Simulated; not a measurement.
# Au2Hg2Cl8, r2SCAN: a self-consistent calculation at fixed positions

Program: an electronic-structure code (development build), plane waves with its own PAW datasets. The cell is a known structure type with other elements put in, at an estimated volume. It was generated, and needn't be a real material.

## Input

Lengths are in Å, energies in eV and positions fractional. Keys for the starting density, mixing and convergence are left out.

```yaml
crystal:
  lattice:
    - [0.0, 5.86372, 0.0]
    - [6.189874, -2.93186, 0.0]
    - [2.041148, 0.0, -9.529194]
  atoms:
    - { symbol: Au, position: [0.0, 0.5, 0.5] }
    - { symbol: Au, position: [0.5, 0.5, 0.0] }
    - { symbol: Hg, position: [0.226, 0.0, 0.75] }
    - { symbol: Hg, position: [0.774, 0.0, 0.25] }
    - { symbol: Cl, position: [0.7956, 0.124, 0.57] }
    - { symbol: Cl, position: [0.6716, 0.876, 0.93] }
    - { symbol: Cl, position: [0.2044, 0.876, 0.43] }
    - { symbol: Cl, position: [0.3284, 0.124, 0.07] }
    - { symbol: Cl, position: [0.7211, 0.5388, 0.645] }
    - { symbol: Cl, position: [0.1823, 0.4612, 0.855] }
    - { symbol: Cl, position: [0.2789, 0.4612, 0.355] }
    - { symbol: Cl, position: [0.8177, 0.5388, 0.145] }
kpoints:
  mp_grid: { grid: [4, 3, 2], shift: [0.5, 0.5, 0.5] }
magnetization:
  spin_polarized: false
scf:
  occupations: { method: gaussian, width: 0.2382 }
  lower_state_search: "off"
hamiltonian:
  pseudopotentials: { kind: paw }
  xc: r2scan
total_charge: -2
basis:
  ecutwfc: 500
```

## Result

- Free energy: -62646.7903 eV per cell, -5220.5659 eV per atom (its zero depends on the PAW datasets)
- Energy extrapolated to zero smearing: -62646.7356 eV per cell
- Valence electrons: 136
- k-points at the start of the run: 12
- Spin: not polarised

Electrons near each atom are the smooth valence density's integral over a sphere (radii in Å: Au 1.40, Hg 1.40, Cl 1.28). The spheres may overlap, only waves up to 11 Å⁻¹ are summed, and the values aren't ionic charges.

| Atom | Electrons |
|---|---|
| Au 1 | 18.08 |
| Au 2 | 18.08 |
| Hg 3 | 18.56 |
| Hg 4 | 18.56 |
| Cl 5 | 6.27 |
| Cl 6 | 6.27 |
| Cl 7 | 6.27 |
| Cl 8 | 6.27 |
| Cl 9 | 6.26 |
| Cl 10 | 6.26 |
| Cl 11 | 6.26 |
| Cl 12 | 6.26 |

Long-wave Fourier components of the smooth valence density, as its integral over the cell times exp(-iG·r), in electrons:

| h k l | d, Å | Re | Im |
|---|---|---|---|
| 0 1 0 | 6.053 | -3.73 | 0.00 |
| 1 0 0 | 5.277 | 5.61 | 0.00 |
| 1 -1 0 | 5.277 | 5.61 | 0.00 |
| 1 0 1 | 4.806 | -10.4 | 0.00 |
| 1 -1 -1 | 4.806 | 10.4 | 0.00 |
| 0 0 2 | 4.765 | 6.05 | 0.00 |
| 1 0 -1 | 4.448 | -56.0 | 0.00 |
| 1 -1 1 | 4.448 | 56.0 | 0.00 |
| 0 1 2 | 4.195 | -52.5 | 0.00 |
| 1 0 2 | 3.709 | 11.0 | 0.00 |
| 1 -1 -2 | 3.709 | 11.0 | 0.00 |
| 0 1 -2 | 3.413 | -36.8 | 0.00 |
| 1 0 -2 | 3.386 | -21.0 | 0.00 |
| 1 -1 2 | 3.386 | -21.0 | 0.00 |

This state isn't known to be the ground state.
